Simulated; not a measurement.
# Lu2Sr2Cu2S5, r2SCAN: a self-consistent calculation at fixed positions

Program: an electronic-structure code (development build), plane waves with its own PAW datasets. The cell is a crystal's, with a point defect. It was generated, and needn't be a real material.

## Input

Lengths are in Å, energies in eV and positions fractional. Keys for the starting density, mixing and convergence are left out.

```yaml
crystal:
  lattice:
    - [3.954028, -0.003511, 0.046403]
    - [1.982827, -6.64109, 0.085739]
    - [-0.11889, 0.096779, -10.016488]
  atoms:
    - { symbol: Lu, position: [0.00981, 0.985804, 0.999644] }
    - { symbol: Lu, position: [0.988048, 0.999752, 0.502363] }
    - { symbol: Sr, position: [0.751551, 0.522017, 0.760553] }
    - { symbol: Sr, position: [0.254706, 0.523658, 0.256946] }
    - { symbol: Cu, position: [0.479464, 0.051964, 0.756194] }
    - { symbol: Cu, position: [0.543946, 0.944404, 0.245802] }
    - { symbol: S, position: [0.335911, 0.281464, 0.943508] }
    - { symbol: S, position: [0.650298, 0.72571, 0.431906] }
    - { symbol: S, position: [0.62923, 0.736009, 0.050842] }
    - { symbol: S, position: [0.083854, 0.845632, 0.743921] }
    - { symbol: S, position: [0.946882, 0.131411, 0.24771] }
kpoints:
  mp_grid: { grid: [5, 3, 2], shift: [0.5, 0.0, 0.0] }
magnetization:
  spin_polarized: false
scf:
  occupations: { method: methfessel_paxton, width: 0.0127 }
  lower_state_search: "off"
hamiltonian:
  pseudopotentials: { kind: paw }
  xc: r2scan
basis:
  ecutwfc: 500
```

## Result

- Free energy: -54407.1025 eV per cell, -4946.1002 eV per atom (its zero depends on the PAW datasets)
- Energy extrapolated to zero smearing: -54407.1025 eV per cell
- Valence electrons: 138
- k-points at the start of the run: 16
- Spin: not polarised

Electrons near each atom are the smooth valence density's integral over a sphere (radii in Å: Lu 1.40, Sr 1.40, Cu 1.40, S 1.32). The spheres may overlap, only waves up to 11 Å⁻¹ are summed, and the values aren't ionic charges.

| Atom | Electrons |
|---|---|
| Lu 1 | 22.87 |
| Lu 2 | 22.74 |
| Sr 3 | 8.00 |
| Sr 4 | 7.97 |
| Cu 5 | 18.51 |
| Cu 6 | 18.75 |
| S 7 | 5.35 |
| S 8 | 5.43 |
| S 9 | 5.47 |
| S 10 | 5.53 |
| S 11 | 5.51 |

Long-wave Fourier components of the smooth valence density, as its integral over the cell times exp(-iG·r), in electrons:

| h k l | d, Å | Re | Im |
|---|---|---|---|
| 0 0 1 | 10.013 | 6.78 | -1.66 |
| 0 1 0 | 6.638 | 67.0 | 10.3 |
| 0 1 -1 | 5.582 | -9.26 | -2.61 |
| 0 1 1 | 5.485 | 9.42 | -2.39 |
| 0 0 2 | 5.006 | -4.62 | 4.55 |
| 0 1 -2 | 4.034 | 12.4 | 4.60 |
| 0 1 2 | 3.961 | 16.9 | -0.49 |
| 1 1 0 | 3.790 | 5.63 | 0.99 |
| 1 0 0 | 3.787 | 7.02 | 4.32 |
| 1 1 -1 | 3.578 | -4.14 | 0.67 |
| 1 0 -1 | 3.563 | -4.16 | -5.40 |
| 1 0 1 | 3.522 | -1.75 | -3.96 |
| 1 1 1 | 3.512 | -2.47 | -0.06 |
| 0 0 3 | 3.338 | -0.48 | -1.71 |

This state isn't known to be the ground state.
